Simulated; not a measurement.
# B6Cr4, PBE: a self-consistent calculation at fixed positions

Program: an electronic-structure code (development build), plane waves with its own PAW datasets. The cell is a crystal's, with a point defect. It was generated, and needn't be a real material.

## Input

Lengths are in Å, energies in eV and positions fractional. Keys for the starting density, mixing and convergence are left out.

```yaml
crystal:
  lattice:
    - [3.017554, -0.008475, 0.003068]
    - [1.534141, -9.060502, -0.006081]
    - [-0.002995, -0.002484, -2.968165]
  atoms:
    - { symbol: B, position: [0.089474, 0.965098, 0.749363] }
    - { symbol: B, position: [0.010855, 0.043608, 0.167756] }
    - { symbol: B, position: [0.732217, 0.585918, 0.743472] }
    - { symbol: Cr, position: [0.301461, 0.408186, 0.357338] }
    - { symbol: B, position: [0.835673, 0.346431, 0.700583] }
    - { symbol: B, position: [0.165728, 0.653086, 0.294181] }
    - { symbol: Cr, position: [0.089983, 0.749606, 0.788143] }
    - { symbol: B, position: [0.899854, 0.245926, 0.293789] }
    - { symbol: Cr, position: [0.445021, 0.115307, 0.754818] }
    - { symbol: Cr, position: [0.570107, 0.874831, 0.297182] }
kpoints:
  mp_grid: { grid: [6, 2, 6], shift: [0.5, 0.0, 0.5] }
magnetization:
  spin_polarized: false
scf:
  occupations: { method: fermi_dirac }
  lower_state_search: "off"
hamiltonian:
  pseudopotentials: { kind: paw }
  xc: pbe
basis:
  ecutwfc: 420
```

## Result

- Free energy: -14441.0238 eV per cell, -1444.1024 eV per atom (its zero depends on the PAW datasets)
- Energy extrapolated to zero smearing: -14440.8994 eV per cell
- Valence electrons: 74
- k-points at the start of the run: 36
- Spin: not polarised

Electrons near each atom are the smooth valence density's integral over a sphere (radii in Å: B 1.15, Cr 1.40). The spheres may overlap, only waves up to 11 Å⁻¹ are summed, and the values aren't ionic charges.

| Atom | Electrons |
|---|---|
| B 1 | 4.08 |
| B 2 | 3.88 |
| B 3 | 2.76 |
| Cr 4 | 14.26 |
| B 5 | 3.62 |
| B 6 | 3.81 |
| Cr 7 | 15.40 |
| B 8 | 3.48 |
| Cr 9 | 14.37 |
| Cr 10 | 14.40 |

Long-wave Fourier components of the smooth valence density, as its integral over the cell times exp(-iG·r), in electrons:

| h k l | d, Å | Re | Im |
|---|---|---|---|
| 0 1 0 | 9.056 | 8.10 | 5.19 |
| 0 2 0 | 4.528 | -4.42 | 8.47 |
| 0 3 0 | 3.019 | -5.31 | -17.5 |
| 1 1 0 | 2.979 | -10.7 | 14.1 |
| 1 0 0 | 2.974 | -7.21 | -12.0 |
| 0 0 1 | 2.968 | -6.69 | 2.48 |
| 0 1 1 | 2.822 | 3.20 | 9.13 |
| 0 1 -1 | 2.819 | 5.30 | -2.29 |
| 1 2 0 | 2.705 | -8.88 | -2.37 |
| 1 -1 0 | 2.693 | -5.42 | -2.05 |
| 0 2 1 | 2.484 | 16.8 | -15.6 |
| 0 2 -1 | 2.481 | -22.8 | 0.17 |
| 1 3 0 | 2.325 | -5.72 | -5.15 |
| 1 -2 0 | 2.312 | -8.27 | 2.39 |

This state isn't known to be the ground state.
